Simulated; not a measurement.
# CI4, PBEsol: a self-consistent calculation at fixed positions

Program: an electronic-structure code (development build), plane waves with its own PAW datasets. The system is an isolated atom, molecule or cluster in a periodic box.

## Input

Lengths are in Å, energies in eV and positions fractional. Keys for the starting density, mixing and convergence are left out.

```yaml
crystal:
  lattice:
    - [13.837371, 0.0, 0.0]
    - [0.0, 14.057252, 0.0]
    - [0.0, 0.0, 13.948671]
  atoms:
    - { symbol: C, position: [0.483307276, 0.479545916, 0.528076645] }
    - { symbol: I, position: [0.613397882, 0.497258722, 0.616482667] }
    - { symbol: I, position: [0.530295542, 0.435056584, 0.383517333] }
    - { symbol: I, position: [0.386602118, 0.380554974, 0.583008294] }
    - { symbol: I, position: [0.422109352, 0.619445026, 0.50940251] }
kpoints:
  mp_grid: { grid: [1, 1, 1], shift: [0.0, 0.0, 0.0] }
magnetization:
  spin_polarized: false
scf:
  occupations: { method: cold, width: 0.058 }
  lower_state_search: "off"
hamiltonian:
  pseudopotentials: { kind: paw }
  xc: pbesol
basis:
  ecutwfc: 420
```

## Result

- Free energy: -29972.5226 eV per cell, -5994.5045 eV per atom (its zero depends on the PAW datasets)
- Energy extrapolated to zero smearing: -29972.5226 eV per cell
- Valence electrons: 72
- k-points at the start of the run: 1
- Spin: not polarised

Electrons near each atom are the smooth valence density's integral over a sphere (radii in Å: C 1.06, I 1.40). The spheres may overlap, only waves up to 11 Å⁻¹ are summed, and the values aren't ionic charges.

| Atom | Electrons |
|---|---|
| C 1 | 3.67 |
| I 2 | 15.09 |
| I 3 | 15.09 |
| I 4 | 15.15 |
| I 5 | 15.11 |

Long-wave Fourier components of the smooth valence density, as its integral over the cell times exp(-iG·r), in electrons:

| h k l | d, Å | Re | Im |
|---|---|---|---|
| 0 1 0 | 14.057 | -59.7 | -7.31 |
| 0 0 1 | 13.949 | -59.2 | 9.84 |
| 1 0 0 | 13.837 | -59.6 | -5.01 |
| 0 1 1 | 9.901 | 49.3 | -4.05 |
| 0 1 -1 | 9.901 | 47.7 | 12.0 |
| 1 1 0 | 9.861 | 48.9 | 5.91 |
| 1 -1 0 | 9.861 | 50.2 | -5.19 |
| 1 0 1 | 9.824 | 49.8 | 1.71 |
| 1 0 -1 | 9.824 | 48.3 | 12.0 |
| 1 1 1 | 8.052 | -39.0 | -5.08 |
| 1 1 -1 | 8.052 | -41.5 | -5.63 |
| 1 -1 1 | 8.052 | -39.9 | 7.98 |
| 1 -1 -1 | 8.052 | -40.9 | -7.64 |
| 0 2 0 | 7.029 | 31.2 | 12.4 |

This state isn't known to be the ground state.
